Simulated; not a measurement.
# Sc2P2O8, a composed functional: a self-consistent calculation at fixed positions

Program: an electronic-structure code (development build), plane waves with its own PAW datasets. The cell is strained, with displaced atoms. It was generated, and needn't be a real material.

## Input

Lengths are in Å, energies in eV and positions fractional. Keys for the starting density, mixing and convergence are left out.

```yaml
crystal:
  lattice:
    - [-3.295083, 3.429528, 2.9913]
    - [3.249409, -3.260625, 2.747785]
    - [3.221215, 3.186756, -2.799619]
  atoms:
    - { symbol: Sc, position: [0.889855, 0.148915, 0.755459] }
    - { symbol: Sc, position: [0.114942, 0.871858, 0.24407] }
    - { symbol: P, position: [0.625961, 0.378672, 0.253011] }
    - { symbol: P, position: [0.357758, 0.612222, 0.741348] }
    - { symbol: O, position: [0.298028, 0.20514, 0.083746] }
    - { symbol: O, position: [0.213117, 0.653523, 0.937619] }
    - { symbol: O, position: [0.650539, 0.212563, 0.434778] }
    - { symbol: O, position: [0.218292, 0.27398, 0.56097] }
    - { symbol: O, position: [0.72427, 0.806337, 0.93227] }
    - { symbol: O, position: [0.790393, 0.733846, 0.435525] }
    - { symbol: O, position: [0.361633, 0.792087, 0.564753] }
    - { symbol: O, position: [0.797684, 0.366555, 0.067846] }
kpoints:
  mp_grid: { grid: [4, 4, 4], shift: [0.0, 0.0, 0.5] }
magnetization:
  spin_polarized: false
scf:
  occupations: { method: cold, width: 0.1064 }
  lower_state_search: "off"
hamiltonian:
  pseudopotentials: { kind: paw }
  xc:
    exchange: { pbe: { weight: 1.0, kappa: 0.866, mu: 0.2386 } }
    correlation: lda
basis:
  ecutwfc: 420
```

## Result

- Free energy: -10506.8545 eV per cell, -875.5712 eV per atom (its zero depends on the PAW datasets)
- Energy extrapolated to zero smearing: -10506.8545 eV per cell
- Valence electrons: 80
- k-points at the start of the run: 32
- Spin: not polarised

Electrons near each atom are the smooth valence density's integral over a sphere (radii in Å: Sc 1.40, P 1.39, O 0.95). The spheres may overlap, only waves up to 11 Å⁻¹ are summed, and the values aren't ionic charges.

| Atom | Electrons |
|---|---|
| Sc 1 | 9.82 |
| Sc 2 | 9.90 |
| P 3 | 10.29 |
| P 4 | 9.87 |
| O 5 | 6.05 |
| O 6 | 6.02 |
| O 7 | 6.03 |
| O 8 | 6.05 |
| O 9 | 5.88 |
| O 10 | 5.99 |
| O 11 | 6.00 |
| O 12 | 5.98 |

Long-wave Fourier components of the smooth valence density, as the integral over the cell of the density times exp(-iG·r), in electrons:

| h k l | d, Å | Re | Im |
|---|---|---|---|
| 1 -1 0 | 4.673 | -0.64 | -0.42 |
| 0 0 1 | 4.572 | -0.04 | -0.80 |
| 1 0 0 | 4.459 | 4.69 | -0.03 |
| 1 0 -1 | 4.322 | 4.42 | -0.17 |
| 0 1 0 | 4.258 | 4.25 | -0.44 |
| 0 1 -1 | 4.210 | -4.22 | 1.09 |
| 1 -1 1 | 3.303 | -24.7 | -1.61 |
| 1 -1 -1 | 3.234 | 22.2 | 0.38 |
| 1 1 -1 | 2.866 | -1.23 | -0.12 |
| 2 -1 0 | 2.702 | 1.60 | -0.11 |
| 2 -1 -1 | 2.652 | -3.54 | 0.96 |
| 1 0 1 | 2.647 | 3.30 | 0.33 |
| 0 1 1 | 2.586 | -2.09 | 0.04 |
| 1 -2 1 | 2.574 | 3.46 | -0.79 |

This state isn't known to be the ground state.
